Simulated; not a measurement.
# FeO4, PBE: a self-consistent calculation at fixed positions

Program: an electronic-structure code (development build), plane waves with its own PAW datasets. The system is an isolated atom, molecule or cluster in a periodic box.

## Input

Lengths are in Å, energies in eV and positions fractional. Keys for the starting density, mixing and convergence are left out.

```yaml
crystal:
  lattice:
    - [10.46882, 0.0, 0.0]
    - [0.0, 9.519704, 0.0]
    - [0.0, 0.0, 10.846614]
  atoms:
    - { symbol: Fe, position: [0.500108393, 0.505348913, 0.494171274] }
    - { symbol: O, position: [0.633250303, 0.403314721, 0.560148527] }
    - { symbol: O, position: [0.447012601, 0.560941615, 0.6460244] }
    - { symbol: O, position: [0.366749697, 0.596685279, 0.437009935] }
    - { symbol: O, position: [0.53427856, 0.457822989, 0.3539756] }
kpoints:
  mp_grid: { grid: [1, 1, 1], shift: [0.0, 0.0, 0.0] }
magnetization:
  spin_polarized: false
scf:
  occupations: { method: fermi_dirac, width: 0.0205 }
  lower_state_search: "off"
hamiltonian:
  pseudopotentials: { kind: paw }
  xc: pbe
basis:
  ecutwfc: 420
```

## Result

- Free energy: -6737.0184 eV per cell, -1347.4037 eV per atom (its zero depends on the PAW datasets)
- Energy extrapolated to zero smearing: -6737.0132 eV per cell
- Valence electrons: 40
- k-points at the start of the run: 1
- Spin: not polarised

Electrons near each atom are the smooth valence density's integral over a sphere (radii in Å: Fe 1.40, O 0.95). The spheres may overlap, only waves up to 11 Å⁻¹ are summed, and the values aren't ionic charges.

| Atom | Electrons |
|---|---|
| Fe 1 | 17.58 |
| O 2 | 5.28 |
| O 3 | 5.29 |
| O 4 | 5.32 |
| O 5 | 5.46 |

Long-wave Fourier components of the smooth valence density, as its integral over the cell times exp(-iG·r), in electrons:

| h k l | d, Å | Re | Im |
|---|---|---|---|
| 0 0 1 | 10.847 | -33.3 | -0.60 |
| 1 0 0 | 10.469 | -34.4 | -0.67 |
| 0 1 0 | 9.520 | -35.7 | 1.16 |
| 1 0 1 | 7.533 | 27.7 | 1.07 |
| 1 0 -1 | 7.533 | 29.2 | -0.36 |
| 0 1 1 | 7.155 | 29.4 | -0.11 |
| 0 1 -1 | 7.155 | 30.2 | -1.60 |
| 1 1 0 | 7.043 | 37.0 | -0.49 |
| 1 -1 0 | 7.043 | 25.3 | 1.59 |
| 1 1 1 | 5.907 | -29.4 | -0.08 |
| 1 1 -1 | 5.907 | -32.2 | 1.07 |
| 1 -1 1 | 5.907 | -21.6 | -2.19 |
| 1 -1 -1 | 5.907 | -20.1 | 0.03 |
| 0 0 2 | 5.423 | 18.7 | 1.11 |

This state isn't known to be the ground state.
